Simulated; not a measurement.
# S6P2Tl2, LDA with spin-orbit coupling: a self-consistent calculation at fixed positions

Program: an electronic-structure code (development build), plane waves with its own PAW datasets. The cell matches entry 7222697 of the Crystallography Open Database, at 1.039 times its volume per atom.

## Input

Lengths are in Å, energies in eV and positions fractional. Keys for the starting density, mixing and convergence are left out.

```yaml
crystal:
  lattice:
    - [0.0, 6.97972, 0.0]
    - [4.016479, -3.48986, 4.566896]
    - [4.016479, 3.48986, -4.566896]
  atoms:
    - { symbol: S, position: [0.5, 0.3051, 0.3051] }
    - { symbol: S, position: [0.5, 0.6949, 0.6949] }
    - { symbol: P, position: [0.3372, 0.3372, 0.6628] }
    - { symbol: P, position: [0.6628, 0.6628, 0.3372] }
    - { symbol: Tl, position: [0.0, 0.7351, 0.7351] }
    - { symbol: Tl, position: [0.0, 0.2649, 0.2649] }
    - { symbol: S, position: [0.4647, 0.222, 0.778] }
    - { symbol: S, position: [0.9793, 0.222, 0.778] }
    - { symbol: S, position: [0.5353, 0.778, 0.222] }
    - { symbol: S, position: [0.0207, 0.778, 0.222] }
kpoints:
  mp_grid: { grid: [3, 3, 3], shift: [0.0, 0.5, 0.5] }
magnetization:
  noncollinear: true
  spin_orbit: true
scf:
  occupations: { method: fermi_dirac }
hamiltonian:
  pseudopotentials: { kind: paw_fr }
  xc: lda
basis:
  ecutwfc: 420
```

## Result

- Free energy: -29032.9101 eV per cell, -2903.2910 eV per atom (its zero depends on the PAW datasets)
- Energy extrapolated to zero smearing: -29032.9100 eV per cell
- Valence electrons: 72
- k-points at the start of the run: 8
- Spin: spinor wavefunctions, with every site's spin moment under 0.01 μB

Electrons near each atom are the smooth valence density's integral over a sphere (radii in Å: S 1.32, P 1.39, Tl 1.40). The spheres may overlap, only waves up to 11 Å⁻¹ are summed, and the values aren't ionic charges.

| Atom | Electrons |
|---|---|
| S 1 | 5.40 |
| S 2 | 5.40 |
| P 3 | 5.48 |
| P 4 | 5.48 |
| Tl 5 | 11.11 |
| Tl 6 | 11.11 |
| S 7 | 5.37 |
| S 8 | 5.37 |
| S 9 | 5.37 |
| S 10 | 5.37 |

Long-wave Fourier components of the smooth valence density, as its integral over the cell times exp(-iG·r), in electrons:

| h k l | d, Å | Re | Im |
|---|---|---|---|
| 0 0 1 | 6.032 | -5.79 | 0.00 |
| 0 1 0 | 6.032 | -5.79 | 0.00 |
| 1 0 0 | 5.546 | 8.17 | 0.00 |
| 1 -1 1 | 5.546 | 8.17 | 0.00 |
| 1 0 1 | 5.269 | 8.94 | 0.00 |
| 1 -1 0 | 5.269 | 8.94 | 0.00 |
| 0 1 -1 | 4.567 | 8.75 | 0.00 |
| 0 1 1 | 4.016 | -2.68 | 0.00 |
| 2 -1 1 | 3.490 | 13.2 | 0.00 |
| 1 0 -1 | 3.451 | -1.86 | 0.00 |
| 1 1 0 | 3.451 | -1.86 | 0.00 |
| 1 -2 1 | 3.451 | -1.86 | 0.00 |
| 1 -1 2 | 3.451 | -1.86 | 0.00 |
| 1 0 2 | 3.253 | -12.0 | 0.00 |

This state isn't known to be the ground state.
